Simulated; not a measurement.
# Tl4Se4, r2SCAN: a self-consistent calculation at fixed positions

Program: an electronic-structure code (development build), plane waves with its own PAW datasets. The cell is a known structure type with other elements put in, then strained and with its atoms displaced. It was generated, and needn't be a real material.

## Input

Lengths are in Å, energies in eV and positions fractional. Keys for the starting density, mixing and convergence are left out.

```yaml
crystal:
  lattice:
    - [-4.058815, 4.135325, 3.61858]
    - [3.994009, -3.980151, 3.366703]
    - [3.968159, 3.889494, -3.440907]
  atoms:
    - { symbol: Tl, position: [0.724002, 0.253906, 0.463722] }
    - { symbol: Tl, position: [0.233827, 0.781717, 0.501821] }
    - { symbol: Tl, position: [0.235112, 0.266837, 0.018758] }
    - { symbol: Tl, position: [0.75146, 0.722515, 0.998469] }
    - { symbol: Se, position: [0.655026, 0.108762, 0.849036] }
    - { symbol: Se, position: [0.125343, 0.307993, 0.497462] }
    - { symbol: Se, position: [0.331224, 0.841959, 0.185657] }
    - { symbol: Se, position: [0.77749, 0.656871, 0.522279] }
kpoints:
  mp_grid: { grid: [4, 4, 3], shift: [0.0, 0.0, 0.0] }
magnetization:
  spin_polarized: false
scf:
  occupations: { method: methfessel_paxton, width: 0.0321 }
  lower_state_search: "off"
hamiltonian:
  pseudopotentials: { kind: paw }
  xc: r2scan
basis:
  ecutwfc: 500
```

## Result

- Free energy: -67748.3968 eV per cell, -8468.5496 eV per atom (its zero depends on the PAW datasets)
- Energy extrapolated to zero smearing: -67748.3968 eV per cell
- Valence electrons: 116
- k-points at the start of the run: 26
- Spin: not polarised

Electrons near each atom are the smooth valence density's integral over a sphere (radii in Å: Tl 1.40, Se 1.40). The spheres may overlap, only waves up to 11 Å⁻¹ are summed, and the values aren't ionic charges.

| Atom | Electrons |
|---|---|
| Tl 1 | 11.53 |
| Tl 2 | 11.40 |
| Tl 3 | 11.15 |
| Tl 4 | 11.18 |
| Se 5 | 15.04 |
| Se 6 | 15.02 |
| Se 7 | 15.22 |
| Se 8 | 15.07 |

Long-wave Fourier components of the smooth valence density, as the integral over the cell of the density times exp(-iG·r), in electrons:

| h k l | d, Å | Re | Im |
|---|---|---|---|
| 1 -1 0 | 5.712 | -11.3 | 1.42 |
| 0 0 1 | 5.587 | -14.1 | -3.09 |
| 1 0 0 | 5.383 | -2.01 | 3.25 |
| 1 0 -1 | 5.295 | 3.65 | -1.61 |
| 0 1 0 | 5.202 | 4.69 | 1.14 |
| 0 1 -1 | 5.153 | 4.93 | -0.10 |
| 1 -1 1 | 4.009 | 5.20 | 6.93 |
| 1 -1 -1 | 3.980 | 10.1 | -0.69 |
| 1 1 -1 | 3.490 | 11.9 | 17.3 |
| 2 -1 0 | 3.273 | 31.7 | 10.4 |
| 2 -1 -1 | 3.245 | -26.9 | -11.5 |
| 1 0 1 | 3.204 | -32.4 | -0.85 |
| 0 1 1 | 3.157 | 24.8 | 1.49 |
| 1 -2 0 | 3.151 | -46.0 | 2.21 |

This state isn't known to be the ground state.
